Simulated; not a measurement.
# Ag6Se4Rb2, LDA: a self-consistent calculation at fixed positions

Program: an electronic-structure code (development build), plane waves with its own PAW datasets. The cell matches entry 1510035 of the Crystallography Open Database, at 0.978 times its volume per atom.

## Input

Lengths are in Å, energies in eV and positions fractional. Keys for the starting density, mixing and convergence are left out.

```yaml
crystal:
  lattice:
    - [0.0, 4.373749, 0.0]
    - [8.264172, -2.186874, 0.0]
    - [3.562863, 0.0, -8.032483]
  atoms:
    - { symbol: Ag, position: [0.0568, 0.1136, 0.601] }
    - { symbol: Ag, position: [0.9432, 0.8864, 0.399] }
    - { symbol: Se, position: [0.5192, 0.0384, 0.7801] }
    - { symbol: Se, position: [0.4808, 0.9616, 0.2199] }
    - { symbol: Ag, position: [0.5922, 0.1844, 0.3559] }
    - { symbol: Ag, position: [0.4078, 0.8156, 0.6441] }
    - { symbol: Ag, position: [0.6891, 0.3782, 0.5587] }
    - { symbol: Ag, position: [0.3109, 0.6218, 0.4413] }
    - { symbol: Se, position: [0.1993, 0.3986, 0.3029] }
    - { symbol: Se, position: [0.8007, 0.6014, 0.6971] }
    - { symbol: Rb, position: [0.1358, 0.2716, 0.9531] }
    - { symbol: Rb, position: [0.8642, 0.7284, 0.0469] }
kpoints:
  mp_grid: { grid: [4, 3, 3], shift: [0.5, 0.5, 0.5] }
magnetization:
  spin_polarized: false
scf:
  occupations: { method: fermi_dirac }
  lower_state_search: "off"
hamiltonian:
  pseudopotentials: { kind: paw }
  xc: lda
basis:
  ecutwfc: 420
```

## Result

- Free energy: -72628.1509 eV per cell, -6052.3459 eV per atom (its zero depends on the PAW datasets)
- Energy extrapolated to zero smearing: -72628.1478 eV per cell
- Valence electrons: 196
- k-points at the start of the run: 18
- Spin: not polarised

Electrons near each atom are the smooth valence density's integral over a sphere (radii in Å: Ag 1.40, Se 1.40, Rb 1.40). The spheres may overlap, only waves up to 11 Å⁻¹ are summed, and the values aren't ionic charges.

| Atom | Electrons |
|---|---|
| Ag 1 | 18.10 |
| Ag 2 | 18.10 |
| Se 3 | 15.04 |
| Se 4 | 15.04 |
| Ag 5 | 18.08 |
| Ag 6 | 18.08 |
| Ag 7 | 18.07 |
| Ag 8 | 18.07 |
| Se 9 | 14.98 |
| Se 10 | 14.98 |
| Rb 11 | 7.45 |
| Rb 12 | 7.45 |

Long-wave Fourier components of the smooth valence density, as its integral over the cell times exp(-iG·r), in electrons:

| h k l | d, Å | Re | Im |
|---|---|---|---|
| 0 0 1 | 8.033 | -73.1 | 0.00 |
| 0 1 0 | 7.554 | 18.4 | 0.00 |
| 0 1 1 | 7.132 | -3.43 | 0.00 |
| 0 1 -1 | 4.643 | 12.5 | 0.00 |
| 0 1 2 | 4.352 | -8.59 | 0.00 |
| 1 0 0 | 4.201 | -18.3 | 0.00 |
| 1 -1 0 | 4.201 | -18.3 | 0.00 |
| 0 2 1 | 4.122 | 22.8 | 0.00 |
| 0 0 2 | 4.016 | -10.7 | 0.00 |
| 1 0 1 | 3.908 | -11.4 | 0.00 |
| 1 -1 -1 | 3.908 | -11.4 | 0.00 |
| 0 2 0 | 3.777 | 4.63 | 0.00 |
| 0 2 2 | 3.566 | -26.0 | 0.00 |
| 1 0 -1 | 3.562 | 16.2 | 0.00 |

This state isn't known to be the ground state.
